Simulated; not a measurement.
# O4CaLi2Si, PBE: a self-consistent calculation at fixed positions

Program: an electronic-structure code (development build), plane waves with its own PAW datasets. The cell is a crystal's, with a point defect. It was generated, and needn't be a real material.

## Input

Lengths are in Å, energies in eV and positions fractional. Keys for the starting density, mixing and convergence are left out.

```yaml
crystal:
  lattice:
    - [-2.526711, 2.441788, 3.150853]
    - [2.607215, -2.402853, 3.183259]
    - [2.517299, 2.393442, -3.120503]
  atoms:
    - { symbol: O, position: [0.344013, 0.338797, 0.388585] }
    - { symbol: O, position: [0.646569, 0.039035, 0.98533] }
    - { symbol: O, position: [0.938362, 0.943639, 0.585404] }
    - { symbol: O, position: [0.048174, 0.641326, 0.993255] }
    - { symbol: Ca, position: [0.487957, 0.494484, 0.994459] }
    - { symbol: Li, position: [0.985787, 0.006992, 0.00066] }
    - { symbol: Si, position: [0.751664, 0.248243, 0.492618] }
    - { symbol: Li, position: [0.248908, 0.758962, 0.512566] }
kpoints:
  mp_grid: { grid: [5, 5, 5], shift: [0.0, 0.5, 0.5] }
magnetization:
  spin_polarized: false
scf:
  occupations: { method: fermi_dirac }
  lower_state_search: "off"
hamiltonian:
  pseudopotentials: { kind: paw }
  xc: pbe
basis:
  ecutwfc: 420
```

## Result

- Free energy: -5138.0396 eV per cell, -642.2549 eV per atom (its zero depends on the PAW datasets)
- Energy extrapolated to zero smearing: -5138.0396 eV per cell
- Valence electrons: 44
- k-points at the start of the run: 63
- Spin: not polarised

Electrons near each atom are the smooth valence density's integral over a sphere (radii in Å: O 0.95, Ca 1.40, Li 1.40, Si 1.40). The spheres may overlap, only waves up to 11 Å⁻¹ are summed, and the values aren't ionic charges.

| Atom | Electrons |
|---|---|
| O 1 | 5.70 |
| O 2 | 5.72 |
| O 3 | 5.71 |
| O 4 | 5.68 |
| Ca 5 | 8.75 |
| Li 6 | 6.51 |
| Si 7 | 4.07 |
| Li 8 | 4.07 |

Long-wave Fourier components of the smooth valence density, as the integral over the cell of the density times exp(-iG·r), in electrons:

| h k l | d, Å | Re | Im |
|---|---|---|---|
| 0 1 0 | 4.032 | -0.64 | 0.28 |
| 1 0 -1 | 3.935 | -0.93 | 0.37 |
| 1 0 0 | 3.866 | -0.87 | -0.63 |
| 0 1 -1 | 3.820 | -1.03 | -0.65 |
| 1 -1 0 | 3.523 | 7.15 | 0.81 |
| 0 0 1 | 3.509 | 7.10 | 0.34 |
| 1 1 -1 | 3.166 | -0.83 | 0.43 |
| 1 -1 -1 | 2.562 | -3.98 | 1.74 |
| 1 -1 1 | 2.417 | -4.31 | -0.11 |
| 1 1 0 | 2.382 | 6.63 | 13.4 |
| 0 2 -1 | 2.365 | 8.34 | -12.9 |
| 2 0 -1 | 2.346 | 7.62 | -11.8 |
| 1 1 -2 | 2.321 | 8.35 | 13.1 |
| 0 1 1 | 2.147 | -5.28 | 4.05 |

This state isn't known to be the ground state.
